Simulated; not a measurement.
# AlH3, a composed functional: a self-consistent calculation at fixed positions

Program: an electronic-structure code (development build), plane waves with its own PAW datasets. The system is an isolated atom, molecule or cluster in a periodic box.

## Input

Lengths are in Å, energies in eV and positions fractional. Keys for the starting density, mixing and convergence are left out.

```yaml
crystal:
  lattice:
    - [9.825007, 0.0, 0.0]
    - [0.0, 10.569988, 0.0]
    - [0.0, 0.0, 11.108858]
  atoms:
    - { symbol: Al, position: [0.480891793, 0.522915592, 0.48839393] }
    - { symbol: H, position: [0.569085003, 0.400543799, 0.464055157] }
    - { symbol: H, position: [0.430914997, 0.599456201, 0.38111415] }
    - { symbol: H, position: [0.441472381, 0.551925766, 0.61888585] }
kpoints:
  mp_grid: { grid: [1, 1, 1], shift: [0.0, 0.0, 0.0] }
magnetization:
  spin_polarized: false
scf:
  occupations: { method: fermi_dirac }
  lower_state_search: "off"
hamiltonian:
  pseudopotentials: { kind: paw }
  xc: { exchange: { pbe: 0.68, rpw86: 0.32 }, correlation: lda }
basis:
  ecutwfc: 420
```

## Result

- Free energy: -603.5884 eV per cell, -150.8971 eV per atom (its zero depends on the PAW datasets)
- Energy extrapolated to zero smearing: -603.5884 eV per cell
- Valence electrons: 6
- k-points at the start of the run: 1
- Spin: not polarised

Electrons near each atom are the smooth valence density's integral over a sphere (radii in Å: Al 1.40, H 0.66). The spheres may overlap, only waves up to 11 Å⁻¹ are summed, and the values aren't ionic charges.

| Atom | Electrons |
|---|---|
| Al 1 | 2.40 |
| H 2 | 0.71 |
| H 3 | 0.73 |
| H 4 | 0.73 |

Long-wave Fourier components of the smooth valence density, as its integral over the cell times exp(-iG·r), in electrons:

| h k l | d, Å | Re | Im |
|---|---|---|---|
| 0 0 1 | 11.109 | -4.94 | -0.42 |
| 0 1 0 | 10.570 | -5.06 | 0.66 |
| 1 0 0 | 9.825 | -5.25 | -0.67 |
| 0 1 1 | 7.657 | 4.24 | -0.12 |
| 0 1 -1 | 7.657 | 4.08 | -0.59 |
| 1 0 1 | 7.360 | 4.38 | 0.75 |
| 1 0 -1 | 7.360 | 4.27 | 0.06 |
| 1 1 0 | 7.196 | 5.23 | 0.01 |
| 1 -1 0 | 7.196 | 3.64 | 1.16 |
| 1 1 1 | 6.040 | -4.44 | -0.40 |
| 1 1 -1 | 6.040 | -4.17 | 0.30 |
| 1 -1 1 | 6.040 | -3.02 | -0.70 |
| 1 -1 -1 | 6.040 | -2.99 | -0.65 |
| 0 0 2 | 5.554 | 2.53 | 0.67 |

This state isn't known to be the ground state.
